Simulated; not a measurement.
# Zn2P2Pr, PBE: a self-consistent calculation at fixed positions

Program: an electronic-structure code (development build), plane waves with its own PAW datasets. The cell is a known structure type with other elements put in, at an estimated volume. It was generated, and needn't be a real material.

## Input

Lengths are in Å, energies in eV and positions fractional. Keys for the starting density, mixing and convergence are left out.

```yaml
crystal:
  lattice:
    - [0.0, 4.000382, 0.0]
    - [4.000382, 0.0, 0.0]
    - [2.000191, 2.000191, -4.870986]
  atoms:
    - { symbol: Zn, position: [0.75, 0.25, 0.5] }
    - { symbol: Zn, position: [0.25, 0.75, 0.5] }
    - { symbol: P, position: [0.375, 0.375, 0.25] }
    - { symbol: P, position: [0.625, 0.625, 0.75] }
    - { symbol: Pr, position: [0.0, 0.0, 0.0] }
kpoints:
  mp_grid: { grid: [5, 5, 4], shift: [0.0, 0.0, 0.5] }
magnetization:
  spin_polarized: false
scf:
  occupations: { method: gaussian, width: 0.2863 }
  lower_state_search: "off"
hamiltonian:
  pseudopotentials: { kind: paw }
  xc: pbe
basis:
  ecutwfc: 420
```

## Result

- Free energy: -15085.2903 eV per cell, -3017.0581 eV per atom (its zero depends on the PAW datasets)
- Energy extrapolated to zero smearing: -15085.0498 eV per cell
- Valence electrons: 47
- k-points at the start of the run: 30
- Spin: not polarised

Electrons near each atom are the smooth valence density's integral over a sphere (radii in Å: Zn 1.40, P 1.39, Pr 1.40). The spheres may overlap, only waves up to 11 Å⁻¹ are summed, and the values aren't ionic charges.

| Atom | Electrons |
|---|---|
| Zn 1 | 11.79 |
| Zn 2 | 11.79 |
| P 3 | 4.90 |
| P 4 | 4.90 |
| Pr 5 | 10.57 |

Long-wave Fourier components of the smooth valence density, as its integral over the cell times exp(-iG·r), in electrons:

| h k l | d, Å | Re | Im |
|---|---|---|---|
| 0 0 1 | 4.871 | -11.4 | 0.00 |
| 0 1 0 | 3.700 | 3.61 | 0.00 |
| 0 1 1 | 3.700 | 3.62 | 0.00 |
| 1 0 0 | 3.700 | 3.61 | 0.00 |
| 1 0 1 | 3.700 | 3.62 | 0.00 |
| 1 1 1 | 2.829 | -8.08 | 0.00 |
| 1 -1 0 | 2.829 | -8.07 | 0.00 |
| 0 1 2 | 2.521 | 5.81 | 0.00 |
| 0 1 -1 | 2.521 | 5.81 | 0.00 |
| 1 0 2 | 2.521 | 5.81 | 0.00 |
| 1 0 -1 | 2.521 | 5.81 | 0.00 |
| 1 1 0 | 2.446 | 18.7 | 0.00 |
| 1 1 2 | 2.446 | 18.7 | 0.00 |
| 1 -1 1 | 2.446 | 18.7 | 0.00 |

This state isn't known to be the ground state.
